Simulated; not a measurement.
# In11Co4, PBE: a self-consistent calculation at fixed positions

Program: an electronic-structure code (development build), plane waves with its own PAW datasets. The cell is a crystal's, with a point defect. It was generated, and needn't be a real material.

## Input

Lengths are in Å, energies in eV and positions fractional. Keys for the starting density, mixing and convergence are left out.

```yaml
crystal:
  lattice:
    - [6.924886, 0.155015, -0.030576]
    - [0.155015, 6.817972, -0.010786]
    - [-0.03173, -0.011193, 7.220702]
  atoms:
    - { symbol: In, position: [0.002154, 0.50212, 0.997181] }
    - { symbol: In, position: [0.005929, 0.510461, 0.501458] }
    - { symbol: In, position: [0.494876, 0.996059, 0.497693] }
    - { symbol: Co, position: [0.356364, 0.348816, 0.999217] }
    - { symbol: Co, position: [0.15174, 0.842812, 0.501415] }
    - { symbol: Co, position: [0.651146, 0.652864, 0.002985] }
    - { symbol: Co, position: [0.852476, 0.156802, 0.50212] }
    - { symbol: In, position: [0.152761, 0.153493, 0.256382] }
    - { symbol: In, position: [0.342679, 0.667511, 0.757501] }
    - { symbol: In, position: [0.842073, 0.852836, 0.246279] }
    - { symbol: In, position: [0.650475, 0.347091, 0.748715] }
    - { symbol: In, position: [0.651237, 0.3477, 0.242855] }
    - { symbol: In, position: [0.844791, 0.849656, 0.745297] }
    - { symbol: In, position: [0.349957, 0.657486, 0.241851] }
    - { symbol: In, position: [0.159934, 0.161183, 0.742234] }
kpoints:
  mp_grid: { grid: [3, 3, 3], shift: [0.5, 0.5, 0.5] }
magnetization:
  spin_polarized: false
scf:
  occupations: { method: fermi_dirac }
  lower_state_search: "off"
hamiltonian:
  pseudopotentials: { kind: paw }
  xc: pbe
basis:
  ecutwfc: 420
```

## Result

- Free energy: -82079.8503 eV per cell, -5471.9900 eV per atom (its zero depends on the PAW datasets)
- Energy extrapolated to zero smearing: -82079.6839 eV per cell
- Valence electrons: 211
- k-points at the start of the run: 14
- Spin: not polarised

Electrons near each atom are the smooth valence density's integral over a sphere (radii in Å: In 1.40, Co 1.39). The spheres may overlap, only waves up to 11 Å⁻¹ are summed, and the values aren't ionic charges.

| Atom | Electrons |
|---|---|
| In 1 | 11.53 |
| In 2 | 11.54 |
| In 3 | 11.49 |
| Co 4 | 16.53 |
| Co 5 | 16.73 |
| Co 6 | 16.55 |
| Co 7 | 16.64 |
| In 8 | 11.45 |
| In 9 | 11.48 |
| In 10 | 11.46 |
| In 11 | 11.46 |
| In 12 | 11.48 |
| In 13 | 11.45 |
| In 14 | 11.48 |
| In 15 | 11.47 |

Long-wave Fourier components of the smooth valence density, as its integral over the cell times exp(-iG·r), in electrons:

| h k l | d, Å | Re | Im |
|---|---|---|---|
| 0 0 1 | 7.221 | -11.1 | 0.28 |
| 1 0 0 | 6.919 | 10.1 | -0.95 |
| 0 1 0 | 6.813 | -11.1 | 1.37 |
| 1 0 -1 | 5.018 | -28.1 | 0.59 |
| 1 0 1 | 4.974 | -26.3 | 2.29 |
| 1 1 0 | 4.968 | 16.2 | 0.15 |
| 0 1 -1 | 4.962 | -46.0 | 0.66 |
| 0 1 1 | 4.948 | -45.6 | 0.41 |
| 1 -1 0 | 4.749 | 14.7 | -0.26 |
| 1 1 -1 | 4.109 | -26.2 | 1.64 |
| 1 1 1 | 4.077 | -27.3 | 0.53 |
| 1 -1 -1 | 3.975 | 45.7 | 1.51 |
| 1 -1 1 | 3.960 | 47.0 | -1.14 |
| 0 0 2 | 3.610 | 11.6 | -2.67 |

This state isn't known to be the ground state.
